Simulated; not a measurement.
# Sr, LDA: a self-consistent calculation at fixed positions

Program: an electronic-structure code (development build), plane waves with its own PAW datasets. The cell is a known structure type with other elements put in, at an estimated volume. It was generated, and needn't be a real material.

## Input

Lengths are in Å, energies in eV and positions fractional. Keys for the starting density, mixing and convergence are left out.

```yaml
crystal:
  lattice:
    - [-2.231673, 2.231673, 2.231673]
    - [2.231673, -2.231673, 2.231673]
    - [2.231673, 2.231673, -2.231673]
  atoms:
    - { symbol: Sr, position: [0.0, 0.0, 0.0] }
kpoints:
  mp_grid: { grid: [6, 6, 6], shift: [0.0, 0.0, 0.0] }
magnetization:
  spin_polarized: false
scf:
  occupations: { method: tetrahedron }
  lower_state_search: "off"
hamiltonian:
  pseudopotentials: { kind: paw }
  xc: lda
basis:
  ecutwfc: 420
```

## Result

- Free energy: -3444.3107 eV per cell, -3444.3107 eV per atom (its zero depends on the PAW datasets)
- Valence electrons: 10
- k-points at the start of the run: 16
- Spin: not polarised

Electrons near each atom are the smooth valence density's integral over a sphere (radii in Å: Sr 1.40). The spheres may overlap, only waves up to 11 Å⁻¹ are summed, and the values aren't ionic charges.

| Atom | Electrons |
|---|---|
| Sr 1 | 8.03 |

Long-wave Fourier components of the smooth valence density, as its integral over the cell times exp(-iG·r), in electrons:

| h k l | d, Å | Re | Im |
|---|---|---|---|
| 0 0 1 | 3.156 | 4.84 | 0.00 |
| 0 1 0 | 3.156 | 4.84 | 0.00 |
| 0 1 -1 | 3.156 | 4.84 | 0.00 |
| 1 0 0 | 3.156 | 4.84 | 0.00 |
| 1 0 -1 | 3.156 | 4.84 | 0.00 |
| 1 -1 0 | 3.156 | 4.84 | 0.00 |
| 1 1 -1 | 2.232 | 3.01 | 0.00 |
| 1 -1 1 | 2.232 | 3.01 | 0.00 |
| 1 -1 -1 | 2.232 | 3.01 | 0.00 |
| 0 2 -1 | 1.822 | 1.79 | 0.00 |
| 1 1 0 | 1.822 | 1.79 | 0.00 |
| 1 1 -2 | 1.822 | 1.79 | 0.00 |
| 2 0 -1 | 1.822 | 1.79 | 0.00 |
| 0 1 1 | 1.822 | 1.79 | 0.00 |

This state isn't known to be the ground state.
